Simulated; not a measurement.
# Nb4Ir4Ge4, RPBE +U: a self-consistent calculation at fixed positions

Program: an electronic-structure code (development build), plane waves with its own PAW datasets. The cell is a known structure type with other elements put in, then strained and with its atoms displaced. It was generated, and needn't be a real material.

## Input

Lengths are in Å, energies in eV and positions fractional. Keys for the starting density, mixing and convergence are left out.

```yaml
crystal:
  lattice:
    - [6.475361, 0.001965, -0.016737]
    - [0.001173, 3.896952, -0.008468]
    - [-0.01914, -0.016217, 7.414294]
  atoms:
    - { symbol: Nb, position: [0.03484, 0.30598, 0.678248] }
    - { symbol: Nb, position: [0.434627, 0.770745, 0.189295] }
    - { symbol: Nb, position: [0.469636, 0.26863, 0.836388] }
    - { symbol: Nb, position: [0.964616, 0.650895, 0.263697] }
    - { symbol: Ir, position: [0.170509, 0.172484, 0.12019] }
    - { symbol: Ir, position: [0.310126, 0.707945, 0.527879] }
    - { symbol: Ir, position: [0.640366, 0.342939, 0.424394] }
    - { symbol: Ir, position: [0.889123, 0.749991, 0.943197] }
    - { symbol: Ge, position: [0.311321, 0.25155, 0.400761] }
    - { symbol: Ge, position: [0.235733, 0.729098, 0.845665] }
    - { symbol: Ge, position: [0.738529, 0.236794, 0.151969] }
    - { symbol: Ge, position: [0.719981, 0.772034, 0.650688] }
kpoints:
  mp_grid: { grid: [3, 5, 3], shift: [0.5, 0.5, 0.5] }
magnetization:
  spin_polarized: false
scf:
  occupations: { method: methfessel_paxton, width: 0.1401 }
  lower_state_search: "off"
hamiltonian:
  pseudopotentials: { kind: paw }
  xc: rpbe
  hubbard:
    projectors: all-electron-ortho-atomic
    sites: [{ species: Nb, l: d, u_eff: 3.45 }]
basis:
  ecutwfc: 420
```

## Result

- Free energy: -83214.0394 eV per cell, -6934.5033 eV per atom (its zero depends on the PAW datasets)
- Energy extrapolated to zero smearing: -83214.0415 eV per cell
- Valence electrons: 176
- k-points at the start of the run: 23
- Spin: not polarised

Electrons near each atom are the smooth valence density's integral over a sphere (radii in Å: Nb 1.40, Ir 1.40, Ge 1.40). The spheres may overlap, only waves up to 11 Å⁻¹ are summed, and the values aren't ionic charges.

| Atom | Electrons |
|---|---|
| Nb 1 | 11.37 |
| Nb 2 | 11.68 |
| Nb 3 | 11.37 |
| Nb 4 | 11.71 |
| Ir 5 | 16.53 |
| Ir 6 | 16.81 |
| Ir 7 | 16.65 |
| Ir 8 | 16.31 |
| Ge 9 | 15.15 |
| Ge 10 | 13.97 |
| Ge 11 | 13.95 |
| Ge 12 | 13.34 |

Eigenvalues of the Hubbard occupation matrices (for one spin):

- Nb 1 4d: 0.24 0.30 0.50 0.53 0.57
- Nb 2 4d: 0.27 0.34 0.47 0.53 0.56
- Nb 3 4d: 0.34 0.39 0.42 0.55 0.55
- Nb 4 4d: 0.26 0.37 0.47 0.51 0.54

Long-wave Fourier components of the smooth valence density, as the integral over the cell of the density times exp(-iG·r), in electrons:

| h k l | d, Å | Re | Im |
|---|---|---|---|
| 0 0 1 | 7.414 | -2.28 | -8.47 |
| 1 0 0 | 6.475 | -2.73 | -11.7 |
| 1 0 -1 | 4.890 | 17.6 | -0.63 |
| 1 0 1 | 4.865 | 20.3 | 7.06 |
| 0 1 0 | 3.897 | -11.3 | 1.73 |
| 0 0 2 | 3.707 | -2.94 | -1.93 |
| 0 1 -1 | 3.456 | 34.6 | 6.26 |
| 0 1 1 | 3.443 | -9.11 | 3.18 |
| 1 1 0 | 3.340 | 0.98 | 5.42 |
| 1 -1 0 | 3.338 | -0.86 | -12.4 |
| 2 0 0 | 3.238 | -25.4 | 6.72 |
| 1 0 -2 | 3.224 | -16.0 | 6.90 |
| 1 0 2 | 3.210 | 5.74 | -13.8 |
| 1 1 -1 | 3.052 | 5.59 | 8.32 |

This state isn't known to be the ground state.
